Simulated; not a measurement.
# Os3Si6Yb2, a composed functional: a self-consistent calculation at fixed positions

Program: an electronic-structure code (development build), plane waves with its own PAW datasets. The cell is a known structure type with other elements put in, at an estimated volume. It was generated, and needn't be a real material.

## Input

Lengths are in Å, energies in eV and positions fractional. Keys for the starting density, mixing and convergence are left out.

```yaml
crystal:
  lattice:
    - [4.357368, 4.915536, 0.0]
    - [4.357368, -4.915536, 0.0]
    - [0.0, 0.0, -3.934028]
  atoms:
    - { symbol: Os, position: [0.236, 0.236, 0.0] }
    - { symbol: Os, position: [0.764, 0.764, 0.0] }
    - { symbol: Si, position: [0.391, 0.077, 0.5] }
    - { symbol: Si, position: [0.609, 0.923, 0.5] }
    - { symbol: Si, position: [0.077, 0.391, 0.5] }
    - { symbol: Si, position: [0.923, 0.609, 0.5] }
    - { symbol: Si, position: [0.376, 0.376, 0.5] }
    - { symbol: Si, position: [0.624, 0.624, 0.5] }
    - { symbol: Yb, position: [0.274, 0.726, 0.0] }
    - { symbol: Yb, position: [0.726, 0.274, 0.0] }
    - { symbol: Os, position: [0.0, 0.0, 0.5] }
kpoints:
  mp_grid: { grid: [3, 3, 5], shift: [0.5, 0.5, 0.5] }
magnetization:
  spin_polarized: false
scf:
  occupations: { method: gaussian, width: 0.096 }
  lower_state_search: "off"
hamiltonian:
  pseudopotentials: { kind: paw }
  xc: { exchange: { pbe: 0.79, rpw86: 0.21 }, correlation: pbesol }
basis:
  ecutwfc: 420
```

## Result

- Free energy: -65729.9557 eV per cell, -5975.4505 eV per atom (its zero depends on the PAW datasets)
- Energy extrapolated to zero smearing: -65729.9418 eV per cell
- Valence electrons: 120
- k-points at the start of the run: 12
- Spin: not polarised

Electrons near each atom are the smooth valence density's integral over a sphere (radii in Å: Os 1.40, Si 1.40, Yb 1.40). The spheres may overlap, only waves up to 11 Å⁻¹ are summed, and the values aren't ionic charges.

| Atom | Electrons |
|---|---|
| Os 1 | 15.29 |
| Os 2 | 15.29 |
| Si 3 | 4.65 |
| Si 4 | 4.65 |
| Si 5 | 4.65 |
| Si 6 | 4.65 |
| Si 7 | 4.96 |
| Si 8 | 4.96 |
| Yb 9 | 22.10 |
| Yb 10 | 22.10 |
| Os 11 | 14.88 |

Long-wave Fourier components of the smooth valence density, as its integral over the cell times exp(-iG·r), in electrons:

| h k l | d, Å | Re | Im |
|---|---|---|---|
| 0 1 0 | 6.521 | 6.31 | 0.00 |
| 1 0 0 | 6.521 | 6.31 | 0.00 |
| 1 -1 0 | 4.915 | 0.89 | 0.00 |
| 1 1 0 | 4.357 | 18.7 | 0.00 |
| 0 0 1 | 3.934 | 37.4 | 0.00 |
| 0 1 1 | 3.369 | -11.8 | 0.00 |
| 0 1 -1 | 3.369 | -11.8 | 0.00 |
| 1 0 1 | 3.369 | -11.8 | 0.00 |
| 1 0 -1 | 3.369 | -11.8 | 0.00 |
| 0 2 0 | 3.261 | -40.2 | 0.00 |
| 2 0 0 | 3.261 | -40.2 | 0.00 |
| 1 -1 1 | 3.071 | -22.8 | 0.00 |
| 1 -1 -1 | 3.071 | -22.8 | 0.00 |
| 1 -2 0 | 3.067 | 23.2 | 0.00 |

This state isn't known to be the ground state.
